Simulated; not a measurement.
# NiSnF6, r2SCAN: a self-consistent calculation at fixed positions

Program: an electronic-structure code (development build), plane waves with its own PAW datasets. The cell matches entry 1537436 of the Crystallography Open Database, at 1.014 times its volume per atom.

## Input

Lengths are in Å, energies in eV and positions fractional. Keys for the starting density, mixing and convergence are left out.

```yaml
crystal:
  lattice:
    - [2.58840263, 1.49441064, 4.60975819]
    - [-2.58840263, 1.49441064, 4.60975819]
    - [0.0, -2.98883133, 4.60975819]
  atoms:
    - { symbol: Ni, position: [0.5, 0.5, 0.5], spin: -4.0 }
    - { symbol: Sn, position: [0.0, 0.0, 0.0], spin: 0.6 }
    - { symbol: F, position: [0.421, 0.809, 0.019], spin: 0.6 }
    - { symbol: F, position: [0.019, 0.421, 0.809], spin: 0.6 }
    - { symbol: F, position: [0.809, 0.019, 0.421], spin: 0.6 }
    - { symbol: F, position: [0.579, 0.191, 0.981], spin: 0.6 }
    - { symbol: F, position: [0.981, 0.579, 0.191], spin: 0.6 }
    - { symbol: F, position: [0.191, 0.981, 0.579], spin: 0.6 }
kpoints:
  mp_grid: { grid: [4, 4, 4], shift: [0.0, 0.0, 0.0] }
magnetization:
  spin_polarized: true
scf:
  occupations: { method: tetrahedron }
  lower_state_search: "off"
hamiltonian:
  pseudopotentials: { kind: paw }
  xc: r2scan
basis:
  ecutwfc: 500
```

## Result

- Free energy: -16743.0212 eV per cell, -2092.8776 eV per atom (its zero depends on the PAW datasets)
- Valence electrons: 74
- Spin: collinear
- Total spin moment of the cell: about -2.0 μB

Electrons near each atom are the smooth valence density's integral over a sphere (radii in Å: Ni 1.38, Sn 1.40, F 0.96). The spheres may overlap, only waves up to 11 Å⁻¹ are summed, and the values aren't ionic charges. The spin moments are the program's own, from other spheres that don't overlap.

| Atom | Electrons | Spin moment, μB |
|---|---|---|
| Ni 1 | 16.38 | -1.80 |
| Sn 2 | 12.88 | 0.00 |
| F 3 | 6.73 | -0.03 |
| F 4 | 6.73 | -0.03 |
| F 5 | 6.73 | -0.03 |
| F 6 | 6.73 | -0.03 |
| F 7 | 6.73 | -0.03 |
| F 8 | 6.73 | -0.03 |

Long-wave Fourier components of the smooth valence density, as its integral over the cell times exp(-iG·r), in electrons:

| h k l | d, Å | Re | Im |
|---|---|---|---|
| 1 1 1 | 4.610 | -4.70 | 0.00 |
| 0 0 1 | 4.265 | 0.97 | 0.00 |
| 1 0 0 | 4.265 | 0.97 | 0.00 |
| 0 1 0 | 4.265 | 0.97 | 0.00 |
| 1 0 1 | 3.762 | 19.7 | 0.00 |
| 0 1 1 | 3.762 | 19.7 | 0.00 |
| 1 1 0 | 3.762 | 19.7 | 0.00 |
| 2 1 1 | 2.738 | 23.7 | 0.00 |
| 1 1 2 | 2.738 | 23.7 | 0.00 |
| 1 2 1 | 2.738 | 23.7 | 0.00 |
| 0 1 -1 | 2.588 | 6.15 | 0.00 |
| 1 0 -1 | 2.588 | 6.15 | 0.00 |
| 1 -1 0 | 2.588 | 6.15 | 0.00 |
| 2 1 2 | 2.354 | -9.85 | 0.00 |

This state isn't known to be the ground state.
